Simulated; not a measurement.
# Mo2Sn4, a composed functional: a self-consistent calculation at fixed positions

Program: an electronic-structure code (development build), plane waves with its own PAW datasets. The cell is a known structure type with other elements put in, at an estimated volume. It was generated, and needn't be a real material.

## Input

Lengths are in Å, energies in eV and positions fractional. Keys for the starting density, mixing and convergence are left out.

```yaml
crystal:
  lattice:
    - [3.44853598, 0.0, 0.0]
    - [-1.72426799, 2.98652338, 0.0]
    - [0.0, 0.0, 12.77868668]
  atoms:
    - { symbol: Mo, position: [0.0, 0.0, 0.25] }
    - { symbol: Mo, position: [0.0, 0.0, 0.75] }
    - { symbol: Sn, position: [0.3333, 0.6667, 0.118] }
    - { symbol: Sn, position: [0.6666, 0.3333, 0.618] }
    - { symbol: Sn, position: [0.3333, 0.6667, 0.382] }
    - { symbol: Sn, position: [0.6667, 0.3334, 0.882] }
kpoints:
  mp_grid: { grid: [6, 6, 2], shift: [0.0, 0.0, 0.5] }
magnetization:
  spin_polarized: false
scf:
  occupations: { method: gaussian, width: 0.1954 }
  lower_state_search: "off"
hamiltonian:
  pseudopotentials: { kind: paw }
  xc:
    exchange: { pbe: { weight: 1.0, kappa: 0.476, mu: 0.1156 } }
    correlation: lda
basis:
  ecutwfc: 420
```

## Result

- Free energy: -33797.7232 eV per cell, -5632.9539 eV per atom (its zero depends on the PAW datasets)
- Energy extrapolated to zero smearing: -33797.6787 eV per cell
- Valence electrons: 84
- k-points at the start of the run: 21
- Spin: not polarised

Electrons near each atom are the smooth valence density's integral over a sphere (radii in Å: Mo 1.40, Sn 1.40). The spheres may overlap, only waves up to 11 Å⁻¹ are summed, and the values aren't ionic charges.

| Atom | Electrons |
|---|---|
| Mo 1 | 12.99 |
| Mo 2 | 12.99 |
| Sn 3 | 12.47 |
| Sn 4 | 12.47 |
| Sn 5 | 12.47 |
| Sn 6 | 12.47 |

Long-wave Fourier components of the smooth valence density, as its integral over the cell times exp(-iG·r), in electrons:

| h k l | d, Å | Re | Im |
|---|---|---|---|
| 0 0 2 | 6.389 | -20.0 | 0.00 |
| 0 0 4 | 3.195 | -17.4 | 0.00 |
| 0 1 0 | 2.986 | -0.62 | 0.00 |
| 1 0 0 | 2.986 | -0.62 | 0.00 |
| 1 -1 0 | 2.986 | -0.63 | -0.01 |
| 0 1 1 | 2.908 | 18.5 | 0.00 |
| 0 1 -1 | 2.908 | -18.5 | 0.00 |
| 1 0 1 | 2.908 | -18.5 | 0.00 |
| 1 0 -1 | 2.908 | 18.5 | 0.00 |
| 1 -1 1 | 2.908 | 18.5 | 0.01 |
| 1 -1 -1 | 2.908 | -18.5 | -0.01 |
| 0 1 2 | 2.706 | -15.1 | 0.00 |
| 0 1 -2 | 2.706 | -15.1 | 0.00 |
| 1 0 2 | 2.706 | -15.1 | 0.00 |

This state isn't known to be the ground state.
